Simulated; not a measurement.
# Ag4Tl4Sb4, r2SCAN: a self-consistent calculation at fixed positions

Program: an electronic-structure code (development build), plane waves with its own PAW datasets. The cell is a known structure type with other elements put in, at an estimated volume. It was generated, and needn't be a real material.

## Input

Lengths are in Å, energies in eV and positions fractional. Keys for the starting density, mixing and convergence are left out.

```yaml
crystal:
  lattice:
    - [7.993839, 0.0, 0.0]
    - [0.0, 4.775578, 0.0]
    - [0.0, 0.0, 8.32329]
  atoms:
    - { symbol: Ag, position: [0.8427, 0.75, 0.4136] }
    - { symbol: Ag, position: [0.6573, 0.25, 0.9136] }
    - { symbol: Ag, position: [0.3427, 0.75, 0.0864] }
    - { symbol: Ag, position: [0.1573, 0.25, 0.5864] }
    - { symbol: Tl, position: [0.4952, 0.75, 0.6724] }
    - { symbol: Tl, position: [0.0048, 0.25, 0.1724] }
    - { symbol: Tl, position: [0.9952, 0.75, 0.8276] }
    - { symbol: Tl, position: [0.5048, 0.25, 0.3276] }
    - { symbol: Sb, position: [0.6963, 0.75, 0.0987] }
    - { symbol: Sb, position: [0.8037, 0.25, 0.5987] }
    - { symbol: Sb, position: [0.1963, 0.75, 0.4013] }
    - { symbol: Sb, position: [0.3037, 0.25, 0.9013] }
kpoints:
  mp_grid: { grid: [3, 4, 2], shift: [0.0, 0.0, 0.5] }
magnetization:
  spin_polarized: false
scf:
  occupations: { method: fermi_dirac }
  lower_state_search: "off"
hamiltonian:
  pseudopotentials: { kind: paw }
  xc: r2scan
basis:
  ecutwfc: 500
```

## Result

- Free energy: -102245.8783 eV per cell, -8520.4899 eV per atom (its zero depends on the PAW datasets)
- Energy extrapolated to zero smearing: -102245.7933 eV per cell
- Valence electrons: 188
- k-points at the start of the run: 6
- Spin: not polarised

Electrons near each atom are the smooth valence density's integral over a sphere (radii in Å: Ag 1.40, Tl 1.40, Sb 1.40). The spheres may overlap, only waves up to 11 Å⁻¹ are summed, and the values aren't ionic charges.

| Atom | Electrons |
|---|---|
| Ag 1 | 18.04 |
| Ag 2 | 18.04 |
| Ag 3 | 18.04 |
| Ag 4 | 18.04 |
| Tl 5 | 11.20 |
| Tl 6 | 11.20 |
| Tl 7 | 11.20 |
| Tl 8 | 11.20 |
| Sb 9 | 13.07 |
| Sb 10 | 13.07 |
| Sb 11 | 13.07 |
| Sb 12 | 13.07 |

Long-wave Fourier components of the smooth valence density, as its integral over the cell times exp(-iG·r), in electrons:

| h k l | d, Å | Re | Im |
|---|---|---|---|
| 1 0 1 | 5.765 | -25.4 | 0.00 |
| 1 0 -1 | 5.765 | -25.4 | 0.00 |
| 0 0 2 | 4.162 | 22.2 | 0.00 |
| 0 1 1 | 4.142 | 25.0 | 0.00 |
| 0 1 -1 | 4.142 | -25.0 | 0.00 |
| 2 0 0 | 3.997 | -22.1 | 0.00 |
| 1 0 2 | 3.691 | -6.41 | 0.00 |
| 1 0 -2 | 3.691 | 6.41 | 0.00 |
| 1 1 1 | 3.678 | 8.84 | 0.00 |
| 1 1 -1 | 3.678 | 8.84 | 0.00 |
| 1 -1 1 | 3.678 | -8.84 | 0.00 |
| 1 -1 -1 | 3.678 | -8.84 | 0.00 |
| 2 0 1 | 3.603 | 10.4 | 0.00 |
| 2 0 -1 | 3.603 | -10.4 | 0.00 |

This state isn't known to be the ground state.
